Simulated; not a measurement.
# CoCl2, r2SCAN +U: a self-consistent calculation at fixed positions

Program: an electronic-structure code (development build), plane waves with its own PAW datasets. The cell is a known structure type with other elements put in, at an estimated volume. It was generated, and needn't be a real material.

## Input

Lengths are in Å, energies in eV and positions fractional. Keys for the starting density, mixing and convergence are left out.

```yaml
crystal:
  lattice:
    - [3.46263578, 0.0, 0.0]
    - [-1.73131789, 2.99873353, 0.0]
    - [0.0, -1.99915271, 5.76608849]
  atoms:
    - { symbol: Co, position: [0.0, 0.0, 0.0] }
    - { symbol: Cl, position: [0.2551, 0.5102, 0.7653] }
    - { symbol: Cl, position: [0.7449, 0.4898, 0.2347] }
kpoints:
  mp_grid: { grid: [6, 6, 3], shift: [0.0, 0.5, 0.0] }
magnetization:
  spin_polarized: false
scf:
  occupations: { method: methfessel_paxton, width: 0.0189 }
  lower_state_search: "off"
hamiltonian:
  pseudopotentials: { kind: paw }
  xc: r2scan
  hubbard:
    projectors: all-electron-ortho-atomic
    sites: [{ species: Co, l: d, u_eff: 1.02 }]
basis:
  ecutwfc: 500
```

## Result

- Free energy: -7299.6506 eV per cell, -2433.2169 eV per atom (its zero depends on the PAW datasets)
- Energy extrapolated to zero smearing: -7299.6506 eV per cell
- Valence electrons: 31
- k-points at the start of the run: 33
- Spin: not polarised

Electrons near each atom are the smooth valence density's integral over a sphere (radii in Å: Co 1.39, Cl 1.28). The spheres may overlap, only waves up to 11 Å⁻¹ are summed, and the values aren't ionic charges.

| Atom | Electrons |
|---|---|
| Co 1 | 16.35 |
| Cl 2 | 6.24 |
| Cl 3 | 6.24 |

Eigenvalues of the Hubbard occupation matrices (for one spin):

- Co 1 3d: 0.41 0.45 0.99 0.99 0.99

Long-wave Fourier components of the smooth valence density, as its integral over the cell times exp(-iG·r), in electrons:

| h k l | d, Å | Re | Im |
|---|---|---|---|
| 0 0 1 | 5.766 | 16.5 | 0.00 |
| 0 1 -1 | 2.955 | 12.2 | 0.00 |
| 1 0 0 | 2.955 | 12.2 | 0.00 |
| 1 -1 0 | 2.955 | 12.2 | 0.00 |
| 0 0 2 | 2.883 | 5.91 | 0.00 |
| 0 1 0 | 2.833 | 5.80 | 0.00 |
| 1 0 -1 | 2.833 | 5.80 | 0.00 |
| 1 -1 1 | 2.833 | 5.80 | 0.00 |
| 0 1 -2 | 2.464 | 16.1 | 0.00 |
| 1 0 1 | 2.464 | 16.1 | 0.00 |
| 1 -1 -1 | 2.464 | 16.1 | 0.00 |
| 0 1 1 | 2.266 | 9.90 | 0.00 |
| 1 0 -2 | 2.266 | 9.90 | 0.00 |
| 1 -1 2 | 2.266 | 9.90 | 0.00 |

This state isn't known to be the ground state.
